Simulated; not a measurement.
# Zn2P2Yb, a composed functional: a self-consistent calculation at fixed positions

Program: an electronic-structure code (development build), plane waves with its own PAW datasets. The cell is strained, with displaced atoms. It was generated, and needn't be a real material.

## Input

Lengths are in Å, energies in eV and positions fractional. Keys for the starting density, mixing and convergence are left out.

```yaml
crystal:
  lattice:
    - [2.012198, 3.488904, 0.029673]
    - [-2.064964, 3.519368, -0.006228]
    - [0.060004, 0.022624, 6.729572]
  atoms:
    - { symbol: Zn, position: [0.333325, 0.346228, 0.607991] }
    - { symbol: Zn, position: [0.710817, 0.634845, 0.335499] }
    - { symbol: P, position: [0.377249, 0.273513, 0.270031] }
    - { symbol: P, position: [0.682869, 0.648292, 0.750205] }
    - { symbol: Yb, position: [0.912362, 0.100672, 0.998049] }
kpoints:
  mp_grid: { grid: [3, 3, 2], shift: [0, 0, 0] }
magnetization:
  spin_polarized: false
scf:
  occupations: { method: fermi_dirac }
hamiltonian:
  pseudopotentials: { kind: paw }
  xc:
    exchange: pbe
    correlation: pbe
    exx: { coeff: 0.137, omega: 0.229 }
basis:
  ecutwfc: 420
```

## Result

The hybrid ran on the mesh above. Its free energy and density were then corrected to a 5×5×3 mesh, by adding the change that a PBE run showed between the two meshes.

- Free energy: -21947.0896 eV per cell, -4389.4179 eV per atom (its zero depends on the PAW datasets)
- Valence electrons: 58
- k-points at the start of the run: 10
- Spin: not polarised

Electrons near each atom are the smooth valence density's integral over a sphere (radii in Å: Zn 1.40, P 1.39, Yb 1.40). The spheres may overlap, only waves up to 11 Å⁻¹ are summed, and the values aren't ionic charges.

| Atom | Electrons |
|---|---|
| Zn 1 | 11.38 |
| Zn 2 | 11.40 |
| P 3 | 4.83 |
| P 4 | 4.62 |
| Yb 5 | 22.21 |

Long-wave Fourier components of the smooth valence density, as its integral over the cell times exp(-iG·r), in electrons:

| h k l | d, Å | Re | Im |
|---|---|---|---|
| 0 0 1 | 6.729 | 7.18 | -2.18 |
| 0 1 0 | 3.547 | 1.41 | -11.9 |
| 1 1 0 | 3.504 | 6.21 | -0.92 |
| 1 0 0 | 3.501 | 5.73 | 10.9 |
| 0 0 2 | 3.364 | 10.7 | 0.09 |
| 0 1 -1 | 3.153 | 13.9 | -8.64 |
| 1 0 1 | 3.130 | 27.5 | 10.5 |
| 0 1 1 | 3.122 | 26.9 | -6.47 |
| 1 1 1 | 3.116 | 14.7 | -1.79 |
| 1 1 -1 | 3.099 | 29.8 | -6.27 |
| 1 0 -1 | 3.082 | 10.3 | 10.6 |
| 0 1 -2 | 2.456 | 24.3 | -12.3 |
| 1 0 2 | 2.449 | 0.81 | 4.63 |
| 1 1 2 | 2.435 | 28.5 | 2.83 |

This state isn't known to be the ground state.
